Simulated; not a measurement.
# CuYbO2, a composed functional: a self-consistent calculation at fixed positions

Program: an electronic-structure code (development build), plane waves with its own PAW datasets. The cell is a known structure type with other elements put in, at an estimated volume. It was generated, and needn't be a real material.

## Input

Lengths are in Å, energies in eV and positions fractional. Keys for the starting density, mixing and convergence are left out.

```yaml
crystal:
  lattice:
    - [1.696099, 2.937728, 0.0]
    - [-1.696099, 2.937728, 0.0]
    - [0.0, -1.958485, 5.317248]
  atoms:
    - { symbol: Cu, position: [0.0, 0.0, 0.0] }
    - { symbol: Yb, position: [0.5, 0.5, 0.5] }
    - { symbol: O, position: [0.108, 0.108, 0.324] }
    - { symbol: O, position: [0.892, 0.892, 0.676] }
kpoints:
  mp_grid: { grid: [4, 4, 2], shift: [0, 0, 0] }
magnetization:
  spin_polarized: false
scf:
  occupations: { method: fermi_dirac }
hamiltonian:
  pseudopotentials: { kind: paw }
  xc: { exchange: pbesol, correlation: pbesol, exx: { coeff: 0.226 } }
basis:
  ecutwfc: 420
```

## Result

The hybrid ran on the mesh above. Its free energy and density were then corrected to a 6×6×4 mesh, by adding the change that a PBEsol run showed between the two meshes.

- Free energy: -21427.8183 eV per cell, -5356.9546 eV per atom (its zero depends on the PAW datasets)
- Valence electrons: 55
- k-points at the start of the run: 14
- Spin: not polarised

Electrons near each atom are the smooth valence density's integral over a sphere (radii in Å: Cu 1.40, Yb 1.40, O 0.95). The spheres may overlap, only waves up to 11 Å⁻¹ are summed, and the values aren't ionic charges.

| Atom | Electrons |
|---|---|
| Cu 1 | 19.62 |
| Yb 2 | 22.46 |
| O 3 | 5.87 |
| O 4 | 5.87 |

Long-wave Fourier components of the smooth valence density, as its integral over the cell times exp(-iG·r), in electrons:

| h k l | d, Å | Re | Im |
|---|---|---|---|
| 0 0 1 | 5.317 | -8.47 | 0.00 |
| 0 1 0 | 2.889 | 5.18 | 0.00 |
| 1 0 0 | 2.889 | 5.18 | 0.00 |
| 1 1 -1 | 2.889 | 5.18 | 0.00 |
| 0 1 -1 | 2.757 | 31.3 | 0.00 |
| 1 0 -1 | 2.757 | 31.3 | 0.00 |
| 1 1 0 | 2.757 | 31.3 | 0.00 |
| 0 0 2 | 2.659 | 24.1 | 0.00 |
| 0 1 1 | 2.365 | 19.9 | 0.00 |
| 1 0 1 | 2.365 | 19.9 | 0.00 |
| 1 1 -2 | 2.365 | 19.9 | 0.00 |
| 0 1 -2 | 2.161 | -7.29 | 0.00 |
| 1 1 1 | 2.161 | -7.28 | 0.00 |
| 1 0 -2 | 2.161 | -7.29 | 0.00 |

A later search on this cell and these settings reached a state 16 meV per atom lower, so the state above isn't the ground state.
